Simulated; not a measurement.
# As2Cd2Ca, HSE06: a self-consistent calculation at fixed positions

Program: an electronic-structure code (development build), plane waves with its own PAW datasets. The cell is strained, with displaced atoms. It was generated, and needn't be a real material.

## Input

Lengths are in Å, energies in eV and positions fractional. Keys for the starting density, mixing and convergence are left out.

```yaml
crystal:
  lattice:
    - [4.389893, 0.000654, 0.052705]
    - [-2.194381, 3.842978, -0.013208]
    - [0.086229, 0.024831, 7.112269]
  atoms:
    - { symbol: As, position: [0.313118, 0.608498, 0.232241] }
    - { symbol: As, position: [0.679267, 0.324534, 0.706501] }
    - { symbol: Cd, position: [0.332145, 0.646946, 0.63745] }
    - { symbol: Cd, position: [0.654621, 0.308306, 0.390121] }
    - { symbol: Ca, position: [0.022719, 0.040689, 0.019565] }
kpoints:
  mp_grid: { grid: [3, 3, 2], shift: [0, 0, 0] }
magnetization:
  spin_polarized: false
scf:
  occupations: { method: cold, width: 0.2104 }
hamiltonian:
  pseudopotentials: { kind: paw }
  xc: hse06
basis:
  ecutwfc: 420
```

## Result

The hybrid ran on the mesh above. Its free energy and density were then corrected to a 5×5×3 mesh, by adding the change that a PBE run showed between the two meshes.

- Free energy: -28050.5447 eV per cell, -5610.1089 eV per atom (its zero depends on the PAW datasets)
- Valence electrons: 80
- k-points at the start of the run: 10
- Spin: not polarised

Electrons near each atom are the smooth valence density's integral over a sphere (radii in Å: As 1.40, Cd 1.40, Ca 1.40). The spheres may overlap, only waves up to 11 Å⁻¹ are summed, and the values aren't ionic charges.

| Atom | Electrons |
|---|---|
| As 1 | 14.20 |
| As 2 | 14.46 |
| Cd 3 | 18.86 |
| Cd 4 | 18.98 |
| Ca 5 | 8.39 |

Long-wave Fourier components of the smooth valence density, as its integral over the cell times exp(-iG·r), in electrons:

| h k l | d, Å | Re | Im |
|---|---|---|---|
| 0 0 1 | 7.111 | -19.7 | 0.72 |
| 0 1 0 | 3.843 | -22.8 | -6.86 |
| 1 0 0 | 3.812 | -19.2 | -1.88 |
| 1 -1 0 | 3.811 | -18.7 | 4.23 |
| 0 0 2 | 3.555 | -13.9 | -9.99 |
| 1 0 1 | 3.394 | 15.3 | -7.05 |
| 0 1 1 | 3.391 | 14.5 | 4.39 |
| 1 -1 1 | 3.384 | 18.7 | 1.50 |
| 0 1 -1 | 3.371 | 17.2 | 5.15 |
| 1 -1 -1 | 3.335 | 16.3 | 7.94 |
| 1 0 -1 | 3.326 | 19.9 | -4.33 |
| 1 0 2 | 2.632 | -6.95 | 4.88 |
| 1 -1 2 | 2.623 | 30.7 | -5.26 |
| 0 1 2 | 2.619 | 32.8 | 2.05 |

This state isn't known to be the ground state.
